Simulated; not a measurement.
# Sb2Be2Na2, a composed functional: a self-consistent calculation at fixed positions

Program: an electronic-structure code (development build), plane waves with its own PAW datasets. The cell is strained, with displaced atoms. It was generated, and needn't be a real material.

## Input

Lengths are in Å, energies in eV and positions fractional. Keys for the starting density, mixing and convergence are left out.

```yaml
crystal:
  lattice:
    - [4.142737, -0.026318, 0.014257]
    - [-2.09416, 3.578619, -0.040748]
    - [0.032064, -0.087308, 9.166871]
  atoms:
    - { symbol: Sb, position: [0.37159, 0.630071, 0.268759] }
    - { symbol: Sb, position: [0.650819, 0.282311, 0.732052] }
    - { symbol: Be, position: [0.315666, 0.631261, 0.765637] }
    - { symbol: Be, position: [0.616224, 0.25994, 0.27407] }
    - { symbol: Na, position: [0.013165, 0.043617, 0.017833] }
    - { symbol: Na, position: [0.068454, 0.074612, 0.475096] }
kpoints:
  mp_grid: { grid: [5, 5, 2], shift: [0.5, 0.5, 0.5] }
magnetization:
  spin_polarized: false
scf:
  occupations: { method: fermi_dirac }
  lower_state_search: "off"
hamiltonian:
  pseudopotentials: { kind: paw }
  xc: { exchange: { rpw86: 0.36, pbe: 0.64 }, correlation: pbe }
basis:
  ecutwfc: 420
```

## Result

- Free energy: -16171.6940 eV per cell, -2695.2823 eV per atom (its zero depends on the PAW datasets)
- Energy extrapolated to zero smearing: -16171.6906 eV per cell
- Valence electrons: 52
- k-points at the start of the run: 25
- Spin: not polarised

Electrons near each atom are the smooth valence density's integral over a sphere (radii in Å: Sb 1.40, Be 1.31, Na 1.40). The spheres may overlap, only waves up to 11 Å⁻¹ are summed, and the values aren't ionic charges.

| Atom | Electrons |
|---|---|
| Sb 1 | 13.41 |
| Sb 2 | 13.30 |
| Be 3 | 1.85 |
| Be 4 | 1.98 |
| Na 5 | 8.22 |
| Na 6 | 8.36 |

Long-wave Fourier components of the smooth valence density, as the integral over the cell of the density times exp(-iG·r), in electrons:

| h k l | d, Å | Re | Im |
|---|---|---|---|
| 0 0 1 | 9.165 | -3.29 | -2.22 |
| 0 0 2 | 4.583 | -10.5 | 1.36 |
| 1 -1 0 | 3.602 | 5.73 | 4.47 |
| 0 1 0 | 3.565 | 3.48 | -7.91 |
| 1 0 0 | 3.562 | -0.44 | -2.82 |
| 1 -1 1 | 3.370 | 16.6 | -6.91 |
| 0 1 -1 | 3.344 | -13.1 | -0.92 |
| 1 -1 -1 | 3.335 | -15.0 | 8.56 |
| 1 0 -1 | 3.324 | 16.3 | 2.57 |
| 1 0 1 | 3.316 | -12.0 | 1.63 |
| 0 1 1 | 3.301 | 15.9 | 4.13 |
| 0 0 3 | 3.055 | 6.56 | -5.33 |
| 1 -1 2 | 2.853 | 15.8 | 0.84 |
| 0 1 -2 | 2.840 | 22.0 | -1.69 |

This state isn't known to be the ground state.
